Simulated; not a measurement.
# InO5H5, a composed functional: a self-consistent calculation at fixed positions

Program: an electronic-structure code (development build), plane waves with its own PAW datasets. The system is an isolated atom, molecule or cluster in a periodic box.

## Input

Lengths are in Å, energies in eV and positions fractional. Keys for the starting density, mixing and convergence are left out.

```yaml
crystal:
  lattice:
    - [14.660972, 0.0, 0.0]
    - [0.0, 14.660972, 0.0]
    - [0.0, 0.0, 14.660972]
  atoms:
    - { symbol: In, position: [0.5, 0.5, 0.5] }
    - { symbol: O, position: [0.64179358, 0.5, 0.5] }
    - { symbol: H, position: [0.669758983, 0.5, 0.560023305] }
    - { symbol: O, position: [0.42910321, 0.622796842, 0.5] }
    - { symbol: H, position: [0.415120508, 0.647015592, 0.560023305] }
    - { symbol: O, position: [0.42910321, 0.377203158, 0.5] }
    - { symbol: H, position: [0.415120508, 0.352984408, 0.560023305] }
    - { symbol: O, position: [0.5, 0.5, 0.64179358] }
    - { symbol: H, position: [0.5, 0.560023305, 0.669758983] }
    - { symbol: O, position: [0.5, 0.5, 0.35820642] }
    - { symbol: H, position: [0.5, 0.560023305, 0.330241017] }
kpoints:
  mp_grid: { grid: [1, 1, 1], shift: [0.0, 0.0, 0.0] }
magnetization:
  spin_polarized: false
scf:
  occupations: { method: fermi_dirac }
  lower_state_search: "off"
hamiltonian:
  pseudopotentials: { kind: paw }
  xc: { exchange: r2scan, correlation: pbe }
basis:
  ecutwfc: 500
```

## Result

- Free energy: -8527.3850 eV per cell, -775.2168 eV per atom (its zero depends on the PAW datasets)
- Energy extrapolated to zero smearing: -8527.1623 eV per cell
- Valence electrons: 48
- k-points at the start of the run: 1
- Spin: not polarised

Electrons near each atom are the smooth valence density's integral over a sphere (radii in Å: In 1.40, O 0.95, H 0.66). The spheres may overlap, only waves up to 11 Å⁻¹ are summed, and the values aren't ionic charges.

| Atom | Electrons |
|---|---|
| In 1 | 11.72 |
| O 2 | 5.75 |
| H 3 | 1.05 |
| O 4 | 5.76 |
| H 5 | 1.05 |
| O 6 | 5.75 |
| H 7 | 1.05 |
| O 8 | 5.75 |
| H 9 | 1.05 |
| O 10 | 5.74 |
| H 11 | 1.04 |

Long-wave Fourier components of the smooth valence density, as its integral over the cell times exp(-iG·r), in electrons:

| h k l | d, Å | Re | Im |
|---|---|---|---|
| 0 0 1 | 14.661 | -41.6 | 0.80 |
| 0 1 0 | 14.661 | -42.9 | 0.54 |
| 1 0 0 | 14.661 | -43.0 | -0.64 |
| 0 1 1 | 10.367 | 36.7 | -0.90 |
| 0 1 -1 | 10.367 | 36.7 | 0.31 |
| 1 0 1 | 10.367 | 36.8 | 0.01 |
| 1 0 -1 | 10.367 | 36.7 | 1.23 |
| 1 1 0 | 10.367 | 38.4 | -1.69 |
| 1 -1 0 | 10.367 | 38.4 | -0.65 |
| 1 1 1 | 8.464 | -32.4 | 1.87 |
| 1 1 -1 | 8.464 | -32.5 | 0.98 |
| 1 -1 1 | 8.464 | -32.4 | 1.29 |
| 1 -1 -1 | 8.464 | -32.5 | 0.41 |
| 0 0 2 | 7.330 | 27.5 | -1.40 |

This state isn't known to be the ground state.
